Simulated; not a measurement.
# Mg2FeF6, r2SCAN +U: a self-consistent calculation at fixed positions

Program: an electronic-structure code (development build), plane waves with its own PAW datasets. The cell is a known structure type with other elements put in, at an estimated volume. It was generated, and needn't be a real material.

## Input

Lengths are in Å, energies in eV and positions fractional. Keys for the starting density, mixing and convergence are left out.

```yaml
crystal:
  lattice:
    - [0.0, 3.694559, 3.694559]
    - [3.694559, 0.0, 3.694559]
    - [3.694559, 3.694559, 0.0]
  atoms:
    - { symbol: Mg, position: [0.25, 0.25, 0.25] }
    - { symbol: Mg, position: [0.75, 0.75, 0.75] }
    - { symbol: Fe, position: [0.0, 0.0, 0.0] }
    - { symbol: F, position: [0.795, 0.205, 0.205] }
    - { symbol: F, position: [0.205, 0.795, 0.205] }
    - { symbol: F, position: [0.205, 0.795, 0.795] }
    - { symbol: F, position: [0.795, 0.205, 0.795] }
    - { symbol: F, position: [0.205, 0.205, 0.795] }
    - { symbol: F, position: [0.795, 0.795, 0.205] }
kpoints:
  mp_grid: { grid: [4, 4, 4], shift: [0.0, 0.0, 0.0] }
magnetization:
  spin_polarized: false
scf:
  occupations: { method: fermi_dirac }
  lower_state_search: "off"
hamiltonian:
  pseudopotentials: { kind: paw }
  xc: r2scan
  hubbard:
    projectors: all-electron-ortho-atomic
    sites: [{ species: Fe, l: d, u_eff: 4.15 }]
basis:
  ecutwfc: 500
```

## Result

- Free energy: -13185.0910 eV per cell, -1465.0101 eV per atom (its zero depends on the PAW datasets)
- Energy extrapolated to zero smearing: -13185.0338 eV per cell
- Valence electrons: 78
- k-points at the start of the run: 8
- Spin: not polarised

Electrons near each atom are the smooth valence density's integral over a sphere (radii in Å: Mg 1.40, Fe 1.40, F 0.96). The spheres may overlap, only waves up to 11 Å⁻¹ are summed, and the values aren't ionic charges.

| Atom | Electrons |
|---|---|
| Mg 1 | 8.49 |
| Mg 2 | 8.49 |
| Fe 3 | 26.63 |
| F 4 | 7.08 |
| F 5 | 7.08 |
| F 6 | 7.08 |
| F 7 | 7.08 |
| F 8 | 7.08 |
| F 9 | 7.08 |

Eigenvalues of the Hubbard occupation matrices (for one spin):

- Fe 3 3d: 0.28 0.28 0.88 0.88 0.88

Long-wave Fourier components of the smooth valence density, as its integral over the cell times exp(-iG·r), in electrons:

| h k l | d, Å | Re | Im |
|---|---|---|---|
| 0 0 1 | 4.266 | 23.6 | 0.00 |
| 0 1 0 | 4.266 | 23.6 | 0.00 |
| 1 0 0 | 4.266 | 23.6 | 0.00 |
| 1 1 1 | 4.266 | 23.6 | 0.00 |
| 0 1 1 | 3.695 | 11.4 | 0.00 |
| 1 0 1 | 3.695 | 11.4 | 0.00 |
| 1 1 0 | 3.695 | 11.4 | 0.00 |
| 0 1 -1 | 2.612 | 16.7 | 0.00 |
| 1 0 -1 | 2.612 | 16.7 | 0.00 |
| 1 1 2 | 2.612 | 16.7 | 0.00 |
| 1 2 1 | 2.612 | 16.7 | 0.00 |
| 1 -1 0 | 2.612 | 16.7 | 0.00 |
| 2 1 1 | 2.612 | 16.7 | 0.00 |
| 0 1 2 | 2.228 | 7.68 | 0.00 |

This state isn't known to be the ground state.
